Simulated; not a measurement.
# Yb2C2N6H6, PBE: a self-consistent calculation at fixed positions

Program: an electronic-structure code (development build), plane waves with its own PAW datasets. The cell matches entry 4347866 of the Crystallography Open Database, at 1.041 times its volume per atom.

## Input

Lengths are in Å, energies in eV and positions fractional. Keys for the starting density, mixing and convergence are left out.

```yaml
crystal:
  lattice:
    - [2.665602, 4.616964, 0.0]
    - [-2.665612, 4.616964, 0.0]
    - [0.0, 0.0, 6.761206]
  atoms:
    - { symbol: Yb, position: [0.0, 0.0, 0.0] }
    - { symbol: Yb, position: [0.0, 0.0, 0.5] }
    - { symbol: C, position: [0.33333, 0.33334, 0.25] }
    - { symbol: C, position: [0.66667, 0.66666, 0.75] }
    - { symbol: "N", position: [0.3174, 0.0806, 0.25] }
    - { symbol: "N", position: [0.9194, 0.398, 0.75] }
    - { symbol: "N", position: [0.602, 0.3174, 0.25] }
    - { symbol: "N", position: [0.6826, 0.9194, 0.75] }
    - { symbol: "N", position: [0.0806, 0.602, 0.25] }
    - { symbol: "N", position: [0.398, 0.6826, 0.75] }
    - { symbol: H, position: [0.5294, 0.9097, 0.25] }
    - { symbol: H, position: [0.0903, 0.4391, 0.75] }
    - { symbol: H, position: [0.5609, 0.5294, 0.25] }
    - { symbol: H, position: [0.4706, 0.0903, 0.75] }
    - { symbol: H, position: [0.9097, 0.5609, 0.25] }
    - { symbol: H, position: [0.4391, 0.4706, 0.75] }
kpoints:
  mp_grid: { grid: [4, 4, 3], shift: [0.0, 0.0, 0.5] }
magnetization:
  spin_polarized: false
scf:
  occupations: { method: fermi_dirac }
  lower_state_search: "off"
hamiltonian:
  pseudopotentials: { kind: paw }
  xc: pbe
basis:
  ecutwfc: 420
```

## Result

- Free energy: -30498.8151 eV per cell, -1906.1759 eV per atom (its zero depends on the PAW datasets)
- Energy extrapolated to zero smearing: -30498.7729 eV per cell
- Valence electrons: 92
- k-points at the start of the run: 8
- Spin: not polarised

Electrons near each atom are the smooth valence density's integral over a sphere (radii in Å: Yb 1.40, C 1.06, N 1.02, H 0.66). The spheres may overlap, only waves up to 11 Å⁻¹ are summed, and the values aren't ionic charges.

| Atom | Electrons |
|---|---|
| Yb 1 | 22.06 |
| Yb 2 | 22.06 |
| C 3 | 4.94 |
| C 4 | 4.94 |
| N 5 | 5.32 |
| N 6 | 5.32 |
| N 7 | 5.32 |
| N 8 | 5.32 |
| N 9 | 5.32 |
| N 10 | 5.32 |
| H 11 | 0.94 |
| H 12 | 0.94 |
| H 13 | 0.94 |
| H 14 | 0.94 |
| H 15 | 0.94 |
| H 16 | 0.94 |

Long-wave Fourier components of the smooth valence density, as its integral over the cell times exp(-iG·r), in electrons:

| h k l | d, Å | Re | Im |
|---|---|---|---|
| 0 1 0 | 4.617 | 32.5 | 0.00 |
| 1 0 0 | 4.617 | 32.5 | 0.00 |
| 1 1 0 | 4.617 | 32.5 | 0.00 |
| 0 1 1 | 3.813 | -9.58 | 0.00 |
| 0 1 -1 | 3.813 | 9.58 | 0.00 |
| 1 0 1 | 3.813 | -9.58 | 0.00 |
| 1 0 -1 | 3.813 | 9.58 | 0.00 |
| 1 1 1 | 3.813 | 9.58 | 0.00 |
| 1 1 -1 | 3.813 | -9.58 | 0.00 |
| 0 0 2 | 3.381 | 4.21 | 0.00 |
| 0 1 2 | 2.728 | 36.1 | 0.00 |
| 0 1 -2 | 2.728 | 36.1 | 0.00 |
| 1 0 2 | 2.728 | 36.1 | 0.00 |
| 1 0 -2 | 2.728 | 36.1 | 0.00 |

This state isn't known to be the ground state.
